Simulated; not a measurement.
# NbF6S2, PBE: a self-consistent calculation at fixed positions

Program: an electronic-structure code (development build), plane waves with its own PAW datasets. The cell is a crystal's, with a point defect. It was generated, and needn't be a real material.

## Input

Lengths are in Å, energies in eV and positions fractional. Keys for the starting density, mixing and convergence are left out.

```yaml
crystal:
  lattice:
    - [2.64258, 4.682622, 0.001882]
    - [-2.719865, 4.727243, 0.061827]
    - [-0.055764, 0.034217, 4.929926]
  atoms:
    - { symbol: Nb, position: [0.016953, 0.995599, 0.992134] }
    - { symbol: F, position: [0.327912, 0.675406, 0.261553] }
    - { symbol: F, position: [0.988716, 0.341645, 0.25853] }
    - { symbol: F, position: [0.667744, 0.005189, 0.25305] }
    - { symbol: F, position: [0.003239, 0.659039, 0.748601] }
    - { symbol: S, position: [0.677107, 0.330321, 0.731787] }
    - { symbol: F, position: [0.338955, 0.995027, 0.739245] }
    - { symbol: F, position: [0.351908, 0.333168, 0.504074] }
    - { symbol: S, position: [0.669166, 0.67517, 0.499265] }
kpoints:
  mp_grid: { grid: [4, 4, 4], shift: [0.0, 0.0, 0.5] }
magnetization:
  spin_polarized: false
scf:
  occupations: { method: fermi_dirac }
  lower_state_search: "off"
hamiltonian:
  pseudopotentials: { kind: paw }
  xc: pbe
basis:
  ecutwfc: 420
```

## Result

- Free energy: -11200.3231 eV per cell, -1244.4803 eV per atom (its zero depends on the PAW datasets)
- Energy extrapolated to zero smearing: -11200.2411 eV per cell
- Valence electrons: 67
- k-points at the start of the run: 32
- Spin: not polarised

Electrons near each atom are the smooth valence density's integral over a sphere (radii in Å: Nb 1.40, F 0.96, S 1.32). The spheres may overlap, only waves up to 11 Å⁻¹ are summed, and the values aren't ionic charges.

| Atom | Electrons |
|---|---|
| Nb 1 | 11.12 |
| F 2 | 6.63 |
| F 3 | 6.61 |
| F 4 | 6.62 |
| F 5 | 6.61 |
| S 6 | 5.48 |
| F 7 | 6.63 |
| F 8 | 6.58 |
| S 9 | 4.97 |

Long-wave Fourier components of the smooth valence density, as its integral over the cell times exp(-iG·r), in electrons:

| h k l | d, Å | Re | Im |
|---|---|---|---|
| 0 0 1 | 4.929 | -2.81 | -1.46 |
| 1 1 0 | 4.704 | 2.52 | 1.51 |
| 0 1 0 | 4.691 | 5.21 | 0.13 |
| 1 0 0 | 4.625 | 4.93 | -4.01 |
| 0 1 1 | 3.443 | 9.68 | 4.22 |
| 1 1 1 | 3.426 | 11.1 | -5.80 |
| 1 0 -1 | 3.394 | 9.74 | 0.13 |
| 1 1 -1 | 3.380 | 10.8 | -0.25 |
| 0 1 -1 | 3.354 | 13.5 | 1.24 |
| 1 0 1 | 3.352 | 14.9 | 3.46 |
| 1 2 0 | 2.726 | 0.32 | 1.72 |
| 2 1 0 | 2.688 | -0.33 | -4.85 |
| 1 -1 0 | 2.680 | -2.82 | 1.32 |
| 0 0 2 | 2.464 | -13.9 | 0.65 |

This state isn't known to be the ground state.
